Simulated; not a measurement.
# S5In2Co2, a composed functional: a self-consistent calculation at fixed positions

Program: an electronic-structure code (development build), plane waves with its own PAW datasets. The cell is a known structure type with other elements put in, then strained and with its atoms displaced. It was generated, and needn't be a real material.

## Input

Lengths are in Å, energies in eV and positions fractional. Keys for the starting density, mixing and convergence are left out.

```yaml
crystal:
  lattice:
    - [3.821917, 0.002384, 0.012713]
    - [-1.908894, 3.318432, -0.025045]
    - [-1.85934, 1.018902, 15.211464]
  atoms:
    - { symbol: S, position: [0.612885, 0.390479, 0.840617] }
    - { symbol: S, position: [0.556047, 0.598337, 0.393153] }
    - { symbol: S, position: [0.735853, 0.275243, 0.238957] }
    - { symbol: S, position: [0.010943, 0.995432, 0.013754] }
    - { symbol: S, position: [0.848508, 0.091882, 0.603359] }
    - { symbol: In, position: [0.140537, 0.902086, 0.317575] }
    - { symbol: In, position: [0.923415, 0.113989, 0.750063] }
    - { symbol: Co, position: [0.64256, 0.228099, 0.065455] }
    - { symbol: Co, position: [0.490868, 0.436156, 0.581507] }
kpoints:
  mp_grid: { grid: [3, 3, 1], shift: [0, 0, 0] }
magnetization:
  spin_polarized: false
scf:
  occupations: { method: fermi_dirac }
hamiltonian:
  pseudopotentials: { kind: paw }
  xc: { exchange: pbe, correlation: pbe, exx: { coeff: 0.224 } }
basis:
  ecutwfc: 420
```

## Result

The hybrid ran on the mesh above. Its free energy and density were then corrected to a 5×5×2 mesh, by adding the change that a PBE run showed between the two meshes.

- Free energy: -25962.0918 eV per cell, -2884.6769 eV per atom (its zero depends on the PAW datasets)
- Valence electrons: 90
- k-points at the start of the run: 5
- Spin: not polarised

Electrons near each atom are the smooth valence density's integral over a sphere (radii in Å: S 1.32, In 1.40, Co 1.39). The spheres may overlap, only waves up to 11 Å⁻¹ are summed, and the values aren't ionic charges.

| Atom | Electrons |
|---|---|
| S 1 | 5.24 |
| S 2 | 5.46 |
| S 3 | 5.41 |
| S 4 | 5.25 |
| S 5 | 5.65 |
| In 6 | 11.69 |
| In 7 | 11.56 |
| Co 8 | 16.37 |
| Co 9 | 16.67 |

Long-wave Fourier components of the smooth valence density, as its integral over the cell times exp(-iG·r), in electrons:

| h k l | d, Å | Re | Im |
|---|---|---|---|
| 0 0 1 | 15.223 | -4.31 | 1.08 |
| 0 0 2 | 7.612 | 0.29 | -13.4 |
| 0 0 3 | 5.074 | 16.8 | -2.45 |
| 0 0 4 | 3.806 | -1.59 | -38.2 |
| 0 1 0 | 3.313 | 2.58 | -23.5 |
| 1 0 0 | 3.305 | -9.78 | 15.4 |
| 1 -1 -1 | 3.299 | -5.74 | -18.3 |
| 1 -1 0 | 3.281 | 8.43 | -11.9 |
| 1 0 -1 | 3.280 | 8.94 | 10.6 |
| 0 1 1 | 3.280 | 18.9 | -15.8 |
| 0 1 -1 | 3.197 | 3.46 | -5.07 |
| 1 0 1 | 3.183 | -0.06 | 10.8 |
| 1 -1 -2 | 3.170 | -0.29 | -7.33 |
| 1 -1 1 | 3.124 | -34.6 | 10.3 |

This state isn't known to be the ground state.
